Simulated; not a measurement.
# O8W2Cs4, a composed functional: a self-consistent calculation at fixed positions

Program: an electronic-structure code (development build), plane waves with its own PAW datasets. The cell is a known structure type with other elements put in, at an estimated volume. It was generated, and needn't be a real material.

## Input

Lengths are in Å, energies in eV and positions fractional. Keys for the starting density, mixing and convergence are left out.

```yaml
crystal:
  lattice:
    - [0.0, 6.538597, 0.0]
    - [6.634989, -3.269299, 0.0]
    - [3.54438, 0.0, -7.279959]
  atoms:
    - { symbol: O, position: [0.336, 0.672, 0.623] }
    - { symbol: O, position: [0.664, 0.328, 0.377] }
    - { symbol: W, position: [0.1755, 0.351, 0.7725] }
    - { symbol: W, position: [0.8245, 0.649, 0.2275] }
    - { symbol: O, position: [0.084, 0.168, 0.649] }
    - { symbol: O, position: [0.916, 0.832, 0.351] }
    - { symbol: O, position: [0.38, 0.282, 0.926] }
    - { symbol: O, position: [0.098, 0.718, 0.074] }
    - { symbol: O, position: [0.62, 0.718, 0.074] }
    - { symbol: O, position: [0.902, 0.282, 0.926] }
    - { symbol: Cs, position: [0.846, 0.692, 0.741] }
    - { symbol: Cs, position: [0.154, 0.308, 0.259] }
    - { symbol: Cs, position: [0.51, 0.02, 0.765] }
    - { symbol: Cs, position: [0.49, 0.98, 0.235] }
kpoints:
  mp_grid: { grid: [3, 3, 3], shift: [0.0, 0.0, 0.0] }
magnetization:
  spin_polarized: false
scf:
  occupations: { method: fermi_dirac, width: 0.0148 }
  lower_state_search: "off"
hamiltonian:
  pseudopotentials: { kind: paw }
  xc: { exchange: r2scan, correlation: pbesol }
basis:
  ecutwfc: 500
```

## Result

- Free energy: -48172.0589 eV per cell, -3440.8614 eV per atom (its zero depends on the PAW datasets)
- Energy extrapolated to zero smearing: -48172.0589 eV per cell
- Valence electrons: 112
- k-points at the start of the run: 10
- Spin: not polarised

Electrons near each atom are the smooth valence density's integral over a sphere (radii in Å: O 0.95, W 1.40, Cs 1.40). The spheres may overlap, only waves up to 11 Å⁻¹ are summed, and the values aren't ionic charges.

| Atom | Electrons |
|---|---|
| O 1 | 5.63 |
| O 2 | 5.63 |
| W 3 | 12.86 |
| W 4 | 12.86 |
| O 5 | 5.67 |
| O 6 | 5.67 |
| O 7 | 5.64 |
| O 8 | 5.64 |
| O 9 | 5.64 |
| O 10 | 5.64 |
| Cs 11 | 6.72 |
| Cs 12 | 6.72 |
| Cs 13 | 6.72 |
| Cs 14 | 6.72 |

Long-wave Fourier components of the smooth valence density, as its integral over the cell times exp(-iG·r), in electrons:

| h k l | d, Å | Re | Im |
|---|---|---|---|
| 0 0 1 | 7.280 | 9.62 | 0.00 |
| 0 1 1 | 6.107 | 14.4 | 0.00 |
| 0 1 0 | 5.965 | -9.29 | 0.00 |
| 1 0 0 | 5.734 | 9.44 | 0.00 |
| 1 -1 0 | 5.734 | 9.44 | 0.00 |
| 1 0 1 | 5.051 | 19.0 | 0.00 |
| 1 -1 -1 | 5.051 | 19.0 | 0.00 |
| 1 -1 1 | 4.104 | -19.6 | 0.00 |
| 1 0 -1 | 4.104 | -19.6 | 0.00 |
| 0 1 2 | 3.976 | 22.7 | 0.00 |
| 0 1 -1 | 3.860 | -20.5 | 0.00 |
| 1 1 1 | 3.646 | -8.52 | 0.00 |
| 1 -2 -1 | 3.646 | -8.52 | 0.00 |
| 0 0 2 | 3.640 | -23.5 | 0.00 |

This state isn't known to be the ground state.
